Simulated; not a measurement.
# Ge4Ir4Ce4, a composed functional: a self-consistent calculation at fixed positions

Program: an electronic-structure code (development build), plane waves with its own PAW datasets. The cell is strained, with displaced atoms. It was generated, and needn't be a real material.

## Input

Lengths are in Å, energies in eV and positions fractional. Keys for the starting density, mixing and convergence are left out.

```yaml
crystal:
  lattice:
    - [7.267486, -0.110429, -0.057514]
    - [-0.068303, 4.385694, 0.099635]
    - [-0.061589, 0.172496, 7.700589]
  atoms:
    - { symbol: Ge, position: [0.318759, 0.240929, 0.396834] }
    - { symbol: Ge, position: [0.184037, 0.764138, 0.898397] }
    - { symbol: Ge, position: [0.782275, 0.260529, 0.088183] }
    - { symbol: Ge, position: [0.677168, 0.717126, 0.577477] }
    - { symbol: Ir, position: [0.728542, 0.241252, 0.430653] }
    - { symbol: Ir, position: [0.800694, 0.741763, 0.937983] }
    - { symbol: Ir, position: [0.207336, 0.255589, 0.096849] }
    - { symbol: Ir, position: [0.288578, 0.70926, 0.584069] }
    - { symbol: Ce, position: [0.979488, 0.243685, 0.699894] }
    - { symbol: Ce, position: [0.488397, 0.76368, 0.171872] }
    - { symbol: Ce, position: [0.472717, 0.244628, 0.821929] }
    - { symbol: Ce, position: [0.006014, 0.739709, 0.295598] }
kpoints:
  mp_grid: { grid: [3, 4, 3], shift: [0.5, 0.5, 0.5] }
magnetization:
  spin_polarized: false
scf:
  occupations: { method: cold, width: 0.1395 }
  lower_state_search: "off"
hamiltonian:
  pseudopotentials: { kind: paw }
  xc:
    exchange: { pbe: { weight: 1.0, kappa: 0.716, mu: 0.2561 } }
    correlation: lda
basis:
  ecutwfc: 420
```

## Result

- Free energy: -92399.3027 eV per cell, -7699.9419 eV per atom (its zero depends on the PAW datasets)
- Energy extrapolated to zero smearing: -92399.2931 eV per cell
- Valence electrons: 172
- k-points at the start of the run: 18
- Spin: not polarised

Electrons near each atom are the smooth valence density's integral over a sphere (radii in Å: Ge 1.40, Ir 1.40, Ce 1.40). The spheres may overlap, only waves up to 11 Å⁻¹ are summed, and the values aren't ionic charges.

| Atom | Electrons |
|---|---|
| Ge 1 | 13.19 |
| Ge 2 | 13.23 |
| Ge 3 | 13.30 |
| Ge 4 | 13.16 |
| Ir 5 | 16.10 |
| Ir 6 | 16.08 |
| Ir 7 | 16.16 |
| Ir 8 | 16.04 |
| Ce 9 | 9.46 |
| Ce 10 | 9.50 |
| Ce 11 | 9.45 |
| Ce 12 | 9.45 |

Long-wave Fourier components of the smooth valence density, as its integral over the cell times exp(-iG·r), in electrons:

| h k l | d, Å | Re | Im |
|---|---|---|---|
| 0 0 1 | 7.694 | 2.50 | -2.48 |
| 1 0 0 | 7.264 | -0.10 | -0.75 |
| 1 0 -1 | 5.322 | 13.5 | -1.07 |
| 1 0 1 | 5.243 | 14.5 | 0.20 |
| 0 1 0 | 4.381 | -4.52 | -0.68 |
| 0 1 1 | 3.882 | -19.5 | -0.69 |
| 0 0 2 | 3.847 | 25.8 | -2.64 |
| 1 -1 0 | 3.803 | -1.44 | -2.15 |
| 0 1 -1 | 3.736 | 26.0 | 3.20 |
| 1 1 0 | 3.702 | 2.18 | 0.65 |
| 2 0 0 | 3.632 | -48.4 | 3.42 |
| 1 -1 -1 | 3.474 | 6.29 | -4.49 |
| 1 0 -2 | 3.421 | -3.39 | 7.87 |
| 1 0 2 | 3.379 | -2.67 | 13.3 |

This state isn't known to be the ground state.
